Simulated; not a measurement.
# S2CuSc, PBEsol +U: a self-consistent calculation at fixed positions

Program: an electronic-structure code (development build), plane waves with its own PAW datasets. The cell is strained, with displaced atoms. It was generated, and needn't be a real material.

## Input

Lengths are in Å, energies in eV and positions fractional. Keys for the starting density, mixing and convergence are left out.

```yaml
crystal:
  lattice:
    - [1.847871, 3.173599, 0.000869]
    - [-1.849951, 3.1748, -0.001586]
    - [0.004009, -0.000676, 6.037927]
  atoms:
    - { symbol: S, position: [0.282569, 0.361615, 0.776416] }
    - { symbol: S, position: [0.742822, 0.63349, 0.246878] }
    - { symbol: Cu, position: [0.329477, 0.330728, 0.383316] }
    - { symbol: Sc, position: [0.02152, 0.031146, 0.973602] }
kpoints:
  mp_grid: { grid: [6, 6, 3], shift: [0.5, 0.0, 0.5] }
magnetization:
  spin_polarized: true
scf:
  occupations: { method: fermi_dirac, width: 0.1219 }
hamiltonian:
  pseudopotentials: { kind: paw }
  xc: pbesol
  hubbard:
    projectors: all-electron-ortho-atomic
    sites:
      - { species: Cu, l: d, u_eff: 4.26 }
      - { species: S, l: p, u_eff: 0.0 }
    v: [{ species: [Cu, S], l: [d, p], v: 0.55, r_cut: 2.458 }]
basis:
  ecutwfc: 420
```

## Result

- Free energy: -10474.1876 eV per cell, -2618.5469 eV per atom (its zero depends on the PAW datasets)
- Energy extrapolated to zero smearing: -10474.1871 eV per cell
- Valence electrons: 42
- k-points at the start of the run: 54
- Spin: collinear, with every site's spin moment under 0.01 μB

Electrons near each atom are the smooth valence density's integral over a sphere (radii in Å: S 1.32, Cu 1.40, Sc 1.40). The spheres may overlap, only waves up to 11 Å⁻¹ are summed, and the values aren't ionic charges.

| Atom | Electrons |
|---|---|
| S 1 | 5.55 |
| S 2 | 5.65 |
| Cu 3 | 18.91 |
| Sc 4 | 9.82 |

Long-wave Fourier components of the smooth valence density, as the integral over the cell of the density times exp(-iG·r), in electrons:

| h k l | d, Å | Re | Im |
|---|---|---|---|
| 0 0 1 | 6.038 | -3.07 | -10.3 |
| 0 1 0 | 3.196 | -4.67 | -14.5 |
| 1 0 0 | 3.194 | -1.29 | -14.0 |
| 1 1 0 | 3.174 | -5.68 | 10.7 |
| 0 0 2 | 3.019 | 2.35 | 17.4 |
| 0 1 -1 | 2.826 | 15.1 | 2.07 |
| 1 0 1 | 2.825 | 7.26 | 13.2 |
| 0 1 1 | 2.823 | 5.97 | 13.4 |
| 1 0 -1 | 2.822 | 14.3 | 2.96 |
| 1 1 -1 | 2.810 | 5.92 | -16.7 |
| 1 1 1 | 2.809 | 15.7 | -4.27 |
| 0 1 -2 | 2.196 | -6.15 | 2.71 |
| 1 0 2 | 2.195 | 15.5 | -6.11 |
| 0 1 2 | 2.193 | 16.5 | -6.59 |

This state isn't known to be the ground state.
